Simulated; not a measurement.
# BaF8B2, r2SCAN: a self-consistent calculation at fixed positions

Program: an electronic-structure code (development build), plane waves with its own PAW datasets. The cell is a known structure type with other elements put in, at an estimated volume, with no exact symmetry. It was generated, and needn't be a real material.

## Input

Lengths are in Å, energies in eV and positions fractional. Keys for the starting density, mixing and convergence are left out.

```yaml
crystal:
  lattice:
    - [0.05506295, 5.08710454, -0.05558479]
    - [6.11649943, -2.47483824, 0.11117259]
    - [1.68213707, 0.06848222, -4.45679738]
  atoms:
    - { symbol: Ba, position: [0.004218, 0.999887, 0.002662] }
    - { symbol: F, position: [0.599932, 0.199343, 0.075279] }
    - { symbol: F, position: [0.400579, 0.798097, 0.929896] }
    - { symbol: F, position: [0.767551, 0.541104, 0.148755] }
    - { symbol: F, position: [0.230562, 0.460816, 0.846035] }
    - { symbol: F, position: [0.389782, 0.23282, 0.470977] }
    - { symbol: F, position: [0.15523, 0.768105, 0.533393] }
    - { symbol: F, position: [0.614141, 0.773018, 0.532844] }
    - { symbol: F, position: [0.8466, 0.233118, 0.463052] }
    - { symbol: B, position: [0.652153, 0.304639, 0.292774] }
    - { symbol: B, position: [0.348674, 0.690595, 0.703428] }
kpoints:
  mp_grid: { grid: [4, 3, 4], shift: [0.0, 0.5, 0.0] }
magnetization:
  spin_polarized: true
scf:
  occupations: { method: fermi_dirac }
hamiltonian:
  pseudopotentials: { kind: paw }
  xc: r2scan
basis:
  ecutwfc: 500
```

## Result

- Free energy: -12770.8009 eV per cell, -1160.9819 eV per atom (its zero depends on the PAW datasets)
- Energy extrapolated to zero smearing: -12770.8009 eV per cell
- Valence electrons: 72
- k-points at the start of the run: 26
- Spin: collinear, with every site's spin moment under 0.01 μB

Electrons near each atom are the smooth valence density's integral over a sphere (radii in Å: Ba 1.40, F 0.96, B 1.15). The spheres may overlap, only waves up to 11 Å⁻¹ are summed, and the values aren't ionic charges.

| Atom | Electrons |
|---|---|
| Ba 1 | 7.27 |
| F 2 | 6.88 |
| F 3 | 6.85 |
| F 4 | 6.88 |
| F 5 | 6.91 |
| F 6 | 6.87 |
| F 7 | 6.85 |
| F 8 | 6.88 |
| F 9 | 6.85 |
| B 10 | 6.12 |
| B 11 | 6.13 |

Long-wave Fourier components of the smooth valence density, as its integral over the cell times exp(-iG·r), in electrons:

| h k l | d, Å | Re | Im |
|---|---|---|---|
| 0 1 0 | 5.777 | -0.22 | 0.07 |
| 1 0 0 | 4.677 | -7.53 | -0.05 |
| 1 -1 0 | 4.632 | -7.38 | 0.04 |
| 0 0 1 | 4.478 | -1.30 | -0.17 |
| 0 1 1 | 4.322 | -11.5 | -0.07 |
| 1 0 1 | 3.525 | 14.6 | -0.05 |
| 1 -1 -1 | 3.424 | 14.1 | -0.36 |
| 1 1 0 | 3.090 | 6.73 | 0.10 |
| 0 1 -1 | 3.070 | 6.91 | 0.43 |
| 1 -2 0 | 3.051 | 6.75 | -0.06 |
| 1 -1 1 | 3.048 | -14.7 | 0.05 |
| 1 0 -1 | 3.006 | -15.3 | 0.05 |
| 1 1 1 | 2.972 | -0.76 | -0.82 |
| 0 2 1 | 2.922 | 15.0 | -0.42 |

This state isn't known to be the ground state.
